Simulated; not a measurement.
# Sr4P4Ag4, a composed functional: a self-consistent calculation at fixed positions

Program: an electronic-structure code (development build), plane waves with its own PAW datasets. The cell is a known structure type with other elements put in, then strained and with its atoms displaced. It was generated, and needn't be a real material.

## Input

Lengths are in Å, energies in eV and positions fractional. Keys for the starting density, mixing and convergence are left out.

```yaml
crystal:
  lattice:
    - [7.652096, 0.026459, 0.00043]
    - [0.015756, 4.570168, -0.001334]
    - [0.000468, -0.00244, 8.364884]
  atoms:
    - { symbol: Sr, position: [0.000378, 0.252734, 0.698597] }
    - { symbol: Sr, position: [0.471053, 0.737448, 0.203172] }
    - { symbol: Sr, position: [0.511836, 0.275319, 0.806564] }
    - { symbol: Sr, position: [0.99651, 0.75439, 0.296199] }
    - { symbol: P, position: [0.259963, 0.22274, 0.402543] }
    - { symbol: P, position: [0.240649, 0.728628, 0.904077] }
    - { symbol: P, position: [0.755006, 0.210579, 0.086847] }
    - { symbol: P, position: [0.722283, 0.730122, 0.60926] }
    - { symbol: Ag, position: [0.110364, 0.258374, 0.079556] }
    - { symbol: Ag, position: [0.356344, 0.750804, 0.562173] }
    - { symbol: Ag, position: [0.633255, 0.212942, 0.440989] }
    - { symbol: Ag, position: [0.851212, 0.746298, 0.947493] }
kpoints:
  mp_grid: { grid: [3, 4, 2], shift: [0.5, 0.0, 0.5] }
magnetization:
  spin_polarized: false
scf:
  occupations: { method: methfessel_paxton, width: 0.0199 }
  lower_state_search: "off"
hamiltonian:
  pseudopotentials: { kind: paw }
  xc:
    exchange: { pbe: { weight: 1.0, kappa: 1.295, mu: 0.1757 } }
    correlation: pbesol
basis:
  ecutwfc: 420
```

## Result

- Free energy: -47404.8859 eV per cell, -3950.4072 eV per atom (its zero depends on the PAW datasets)
- Energy extrapolated to zero smearing: -47404.8859 eV per cell
- Valence electrons: 136
- k-points at the start of the run: 12
- Spin: not polarised

Electrons near each atom are the smooth valence density's integral over a sphere (radii in Å: Sr 1.40, P 1.39, Ag 1.40). The spheres may overlap, only waves up to 11 Å⁻¹ are summed, and the values aren't ionic charges.

| Atom | Electrons |
|---|---|
| Sr 1 | 8.02 |
| Sr 2 | 8.04 |
| Sr 3 | 8.06 |
| Sr 4 | 8.06 |
| P 5 | 4.37 |
| P 6 | 4.31 |
| P 7 | 4.40 |
| P 8 | 4.34 |
| Ag 9 | 18.02 |
| Ag 10 | 18.02 |
| Ag 11 | 17.99 |
| Ag 12 | 18.05 |

Long-wave Fourier components of the smooth valence density, as the integral over the cell of the density times exp(-iG·r), in electrons:

| h k l | d, Å | Re | Im |
|---|---|---|---|
| 0 0 1 | 8.365 | 0.12 | -2.21 |
| 1 0 0 | 7.652 | 0.82 | 1.37 |
| 1 0 1 | 5.646 | 30.3 | 0.87 |
| 1 0 -1 | 5.646 | 34.5 | 7.09 |
| 0 1 0 | 4.570 | 1.51 | 0.60 |
| 0 0 2 | 4.182 | 26.0 | -3.57 |
| 0 1 -1 | 4.011 | 1.86 | 3.57 |
| 0 1 1 | 4.010 | -11.1 | -2.11 |
| 1 1 0 | 3.936 | 0.76 | 0.66 |
| 1 -1 0 | 3.912 | -3.97 | 5.28 |
| 2 0 0 | 3.826 | 5.76 | -0.04 |
| 1 0 2 | 3.670 | -22.1 | -0.52 |
| 1 0 -2 | 3.670 | 19.9 | 9.20 |
| 1 1 -1 | 3.562 | -28.7 | -3.84 |

This state isn't known to be the ground state.
